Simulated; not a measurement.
# SnCoS4Cu2, a composed functional: a self-consistent calculation at fixed positions

Program: an electronic-structure code (development build), plane waves with its own PAW datasets. The cell is strained, with displaced atoms. It was generated, and needn't be a real material.

## Input

Lengths are in Å, energies in eV and positions fractional. Keys for the starting density, mixing and convergence are left out.

```yaml
crystal:
  lattice:
    - [-0.002467, 5.547375, 0.001876]
    - [5.5478, -0.002467, -0.000943]
    - [2.773609, 2.770578, -5.546995]
  atoms:
    - { symbol: Sn, position: [0.456605, 0.519978, 0.00541] }
    - { symbol: Co, position: [0.958007, 0.926568, 0.100336] }
    - { symbol: S, position: [0.362761, 0.358573, 0.746051] }
    - { symbol: S, position: [0.621125, 0.054163, 0.250299] }
    - { symbol: S, position: [0.917977, 0.86578, 0.747344] }
    - { symbol: S, position: [0.079278, 0.653805, 0.265983] }
    - { symbol: Cu, position: [0.761026, 0.257448, 0.487104] }
    - { symbol: Cu, position: [0.220592, 0.77572, 0.489744] }
kpoints:
  mp_grid: { grid: [4, 4, 3], shift: [0.0, 0.0, 0.0] }
magnetization:
  spin_polarized: false
scf:
  occupations: { method: gaussian, width: 0.1064 }
  lower_state_search: "off"
hamiltonian:
  pseudopotentials: { kind: paw }
  xc:
    exchange: { pbe: { weight: 1.0, kappa: 0.92, mu: 0.2483 } }
    correlation: pbe
basis:
  ecutwfc: 420
```

## Result

- Free energy: -28100.6134 eV per cell, -3512.5767 eV per atom (its zero depends on the PAW datasets)
- Energy extrapolated to zero smearing: -28100.5901 eV per cell
- Valence electrons: 93
- k-points at the start of the run: 26
- Spin: not polarised

Electrons near each atom are the smooth valence density's integral over a sphere (radii in Å: Sn 1.40, Co 1.39, S 1.32, Cu 1.40). The spheres may overlap, only waves up to 11 Å⁻¹ are summed, and the values aren't ionic charges.

| Atom | Electrons |
|---|---|
| Sn 1 | 12.14 |
| Co 2 | 17.41 |
| S 3 | 5.24 |
| S 4 | 5.52 |
| S 5 | 5.35 |
| S 6 | 6.11 |
| Cu 7 | 18.31 |
| Cu 8 | 18.84 |

Long-wave Fourier components of the smooth valence density, as its integral over the cell times exp(-iG·r), in electrons:

| h k l | d, Å | Re | Im |
|---|---|---|---|
| 0 0 1 | 5.548 | -11.4 | -11.9 |
| 1 0 0 | 4.963 | 9.86 | 1.02 |
| 0 1 1 | 4.963 | 4.28 | -2.62 |
| 0 1 0 | 4.961 | 6.30 | 9.86 |
| 1 0 1 | 4.960 | 1.12 | -7.91 |
| 1 -1 0 | 3.925 | -7.78 | -5.55 |
| 1 1 1 | 3.921 | -8.66 | 3.28 |
| 1 -1 -1 | 3.205 | 48.0 | 0.91 |
| 1 -1 1 | 3.203 | 46.3 | 11.2 |
| 1 1 0 | 3.202 | 46.3 | 19.7 |
| 1 1 2 | 3.202 | 50.5 | -14.3 |
| 1 0 -1 | 3.078 | -5.42 | 7.47 |
| 0 1 2 | 3.078 | 1.39 | -8.98 |
| 0 1 -1 | 3.077 | -5.13 | 13.1 |

This state isn't known to be the ground state.
